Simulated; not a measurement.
# Au2Se4Cs2, a composed functional: a self-consistent calculation at fixed positions

Program: an electronic-structure code (development build), plane waves with its own PAW datasets. The cell is a known structure type with other elements put in, then strained and with its atoms displaced. It was generated, and needn't be a real material.

## Input

Lengths are in Å, energies in eV and positions fractional. Keys for the starting density, mixing and convergence are left out.

```yaml
crystal:
  lattice:
    - [8.077742, -0.005265, -0.006787]
    - [-0.005265, 8.076453, 0.005001]
    - [-0.003231, 0.002381, 3.844773]
  atoms:
    - { symbol: Au, position: [0.510241, 0.99945, 0.001563] }
    - { symbol: Au, position: [0.965474, 0.484624, 0.026152] }
    - { symbol: Se, position: [0.351427, 0.214759, 0.503108] }
    - { symbol: Se, position: [0.857971, 0.375943, 0.533263] }
    - { symbol: Se, position: [0.679642, 0.850545, 0.446847] }
    - { symbol: Se, position: [0.230906, 0.657114, 0.433336] }
    - { symbol: Cs, position: [0.040226, 0.029027, 0.063527] }
    - { symbol: Cs, position: [0.494132, 0.529605, 0.921414] }
kpoints:
  mp_grid: { grid: [3, 3, 5], shift: [0.0, 0.0, 0.0] }
magnetization:
  spin_polarized: false
scf:
  occupations: { method: gaussian, width: 0.0322 }
  lower_state_search: "off"
hamiltonian:
  pseudopotentials: { kind: paw }
  xc:
    exchange: { pbe: { weight: 1.0, kappa: 1.191, mu: 0.1364 } }
    correlation: lyp
basis:
  ecutwfc: 420
```

## Result

- Free energy: -58884.8550 eV per cell, -7360.6069 eV per atom (its zero depends on the PAW datasets)
- Energy extrapolated to zero smearing: -58884.8529 eV per cell
- Valence electrons: 120
- k-points at the start of the run: 23
- Spin: not polarised

Electrons near each atom are the smooth valence density's integral over a sphere (radii in Å: Au 1.40, Se 1.40, Cs 1.40). The spheres may overlap, only waves up to 11 Å⁻¹ are summed, and the values aren't ionic charges.

| Atom | Electrons |
|---|---|
| Au 1 | 17.64 |
| Au 2 | 17.98 |
| Se 3 | 14.79 |
| Se 4 | 15.33 |
| Se 5 | 14.88 |
| Se 6 | 14.80 |
| Cs 7 | 6.71 |
| Cs 8 | 6.76 |

Long-wave Fourier components of the smooth valence density, as its integral over the cell times exp(-iG·r), in electrons:

| h k l | d, Å | Re | Im |
|---|---|---|---|
| 1 0 0 | 8.078 | -4.86 | 0.97 |
| 0 1 0 | 8.076 | -6.74 | -2.16 |
| 1 -1 0 | 5.715 | -30.8 | 6.58 |
| 1 1 0 | 5.708 | -34.5 | -4.18 |
| 2 0 0 | 4.039 | 9.13 | 13.9 |
| 0 2 0 | 4.038 | 17.0 | 7.04 |
| 0 0 1 | 3.845 | -12.2 | -8.39 |
| 2 -1 0 | 3.614 | -26.0 | -7.52 |
| 1 -2 0 | 3.614 | 42.8 | 6.07 |
| 2 1 0 | 3.611 | 33.3 | -31.2 |
| 1 2 0 | 3.610 | -29.1 | 19.9 |
| 1 0 -1 | 3.474 | 5.72 | 6.47 |
| 0 1 1 | 3.473 | 13.7 | -2.14 |
| 0 1 -1 | 3.470 | -2.92 | 3.11 |

This state isn't known to be the ground state.
